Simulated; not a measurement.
# Mo6Ge2, a composed functional +U: a self-consistent calculation at fixed positions

Program: an electronic-structure code (development build), plane waves with its own PAW datasets. The cell is a known structure type with other elements put in, at an estimated volume. It was generated, and needn't be a real material.

## Input

Lengths are in Å, energies in eV and positions fractional. Keys for the starting density, mixing and convergence are left out.

```yaml
crystal:
  lattice:
    - [4.95004637, 0.0, 0.0]
    - [0.0, 4.95004637, 0.0]
    - [0.0, 0.0, 4.95004637]
  atoms:
    - { symbol: Mo, position: [0.25, 0.0, 0.5] }
    - { symbol: Mo, position: [0.5, 0.75, 0.0] }
    - { symbol: Mo, position: [0.75, 0.0, 0.5] }
    - { symbol: Mo, position: [0.5, 0.25, 0.0] }
    - { symbol: Mo, position: [0.0, 0.5, 0.75] }
    - { symbol: Mo, position: [0.0, 0.5, 0.25] }
    - { symbol: Ge, position: [0.0, 0.0, 0.0] }
    - { symbol: Ge, position: [0.5, 0.5, 0.5] }
kpoints:
  mp_grid: { grid: [4, 4, 4], shift: [0.5, 0.5, 0.5] }
magnetization:
  spin_polarized: false
scf:
  occupations: { method: fermi_dirac }
  lower_state_search: "off"
hamiltonian:
  pseudopotentials: { kind: paw }
  xc: { exchange: { rpw86: 0.3, slater: 0.7 }, correlation: pbe }
  hubbard:
    projectors: all-electron-ortho-atomic
    sites: [{ species: Mo, l: d, u_eff: 2.56 }]
basis:
  ecutwfc: 420
```

## Result

- Free energy: -37570.5922 eV per cell, -4696.3240 eV per atom (its zero depends on the PAW datasets)
- Energy extrapolated to zero smearing: -37570.5441 eV per cell
- Valence electrons: 112
- k-points at the start of the run: 4
- Spin: not polarised

Electrons near each atom are the smooth valence density's integral over a sphere (radii in Å: Mo 1.40, Ge 1.40). The spheres may overlap, only waves up to 11 Å⁻¹ are summed, and the values aren't ionic charges.

| Atom | Electrons |
|---|---|
| Mo 1 | 12.88 |
| Mo 2 | 12.88 |
| Mo 3 | 12.88 |
| Mo 4 | 12.88 |
| Mo 5 | 12.88 |
| Mo 6 | 12.88 |
| Ge 7 | 13.43 |
| Ge 8 | 13.43 |

Eigenvalues of the Hubbard occupation matrices (for one spin):

- Mo 1 4d: 0.49 0.49 0.53 0.58 0.59
- Mo 2 4d: 0.49 0.49 0.53 0.58 0.59
- Mo 3 4d: 0.49 0.49 0.53 0.58 0.59
- Mo 4 4d: 0.49 0.49 0.53 0.58 0.59
- Mo 5 4d: 0.49 0.49 0.53 0.58 0.59
- Mo 6 4d: 0.49 0.49 0.53 0.58 0.59

Long-wave Fourier components of the smooth valence density, as its integral over the cell times exp(-iG·r), in electrons:

| h k l | d, Å | Re | Im |
|---|---|---|---|
| 0 1 1 | 3.500 | 3.10 | 0.00 |
| 0 1 -1 | 3.500 | 3.10 | 0.00 |
| 1 0 1 | 3.500 | 3.10 | 0.00 |
| 1 0 -1 | 3.500 | 3.10 | 0.00 |
| 1 1 0 | 3.500 | 3.10 | 0.00 |
| 1 -1 0 | 3.500 | 3.10 | 0.00 |
| 0 0 2 | 2.475 | 29.3 | 0.00 |
| 0 2 0 | 2.475 | 29.3 | 0.00 |
| 2 0 0 | 2.475 | 29.3 | 0.00 |
| 0 1 2 | 2.214 | 20.5 | 0.00 |
| 0 1 -2 | 2.214 | 20.5 | 0.00 |
| 0 2 1 | 2.214 | -20.5 | 0.00 |
| 0 2 -1 | 2.214 | -20.5 | 0.00 |
| 1 0 2 | 2.214 | -20.5 | 0.00 |

This state isn't known to be the ground state.
